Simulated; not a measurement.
# Si4N6Na2, LDA: a self-consistent calculation at fixed positions

Program: an electronic-structure code (development build), plane waves with its own PAW datasets. The cell matches entry 4030500 of the Crystallography Open Database, at 1.009 times its volume per atom.

## Input

Lengths are in Å, energies in eV and positions fractional. Keys for the starting density, mixing and convergence are left out.

```yaml
crystal:
  lattice:
    - [4.7486553, 2.75951642, 0.0]
    - [4.7486553, -2.75951642, 0.0]
    - [0.0, 0.0, -4.89310109]
  atoms:
    - { symbol: Si, position: [0.019, 0.323, 0.0] }
    - { symbol: Si, position: [0.981, 0.677, 0.5] }
    - { symbol: Si, position: [0.677, 0.981, 0.0] }
    - { symbol: Si, position: [0.323, 0.019, 0.5] }
    - { symbol: "N", position: [0.077, 0.373, 0.627] }
    - { symbol: "N", position: [0.923, 0.627, 0.127] }
    - { symbol: "N", position: [0.627, 0.923, 0.627] }
    - { symbol: "N", position: [0.373, 0.077, 0.127] }
    - { symbol: "N", position: [0.195, 0.805, 0.524] }
    - { symbol: "N", position: [0.805, 0.195, 0.024] }
    - { symbol: Na, position: [0.343, 0.657, 0.025] }
    - { symbol: Na, position: [0.657, 0.343, 0.525] }
kpoints:
  mp_grid: { grid: [4, 4, 4], shift: [0.5, 0.5, 0.5] }
magnetization:
  spin_polarized: false
scf:
  occupations: { method: gaussian, width: 0.0501 }
  lower_state_search: "off"
hamiltonian:
  pseudopotentials: { kind: paw }
  xc: lda
basis:
  ecutwfc: 420
```

## Result

- Free energy: -7623.4748 eV per cell, -635.2896 eV per atom (its zero depends on the PAW datasets)
- Energy extrapolated to zero smearing: -7623.4748 eV per cell
- Valence electrons: 64
- k-points at the start of the run: 12
- Spin: not polarised

Electrons near each atom are the smooth valence density's integral over a sphere (radii in Å: Si 1.40, N 1.02, Na 1.40). The spheres may overlap, only waves up to 11 Å⁻¹ are summed, and the values aren't ionic charges.

| Atom | Electrons |
|---|---|
| Si 1 | 5.78 |
| Si 2 | 5.78 |
| Si 3 | 5.78 |
| Si 4 | 5.78 |
| N 5 | 5.28 |
| N 6 | 5.28 |
| N 7 | 5.28 |
| N 8 | 5.28 |
| N 9 | 5.24 |
| N 10 | 5.24 |
| Na 11 | 8.45 |
| Na 12 | 8.45 |

Long-wave Fourier components of the smooth valence density, as its integral over the cell times exp(-iG·r), in electrons:

| h k l | d, Å | Re | Im |
|---|---|---|---|
| 0 1 0 | 4.772 | -1.37 | 0.00 |
| 1 0 0 | 4.772 | -1.37 | 0.00 |
| 1 1 0 | 4.749 | 2.78 | 0.00 |
| 0 1 1 | 3.416 | 2.13 | 3.58 |
| 0 1 -1 | 3.416 | -2.13 | 3.58 |
| 1 0 1 | 3.416 | -2.13 | -3.58 |
| 1 0 -1 | 3.416 | 2.13 | -3.58 |
| 1 -1 0 | 2.760 | -15.1 | 0.00 |
| 1 2 0 | 2.746 | -9.88 | 0.00 |
| 2 1 0 | 2.746 | -9.88 | 0.00 |
| 0 0 2 | 2.447 | 18.8 | -17.3 |
| 1 -1 1 | 2.404 | -5.66 | 8.43 |
| 1 -1 -1 | 2.404 | 5.66 | 8.43 |
| 1 2 1 | 2.395 | -2.17 | 3.00 |

This state isn't known to be the ground state.
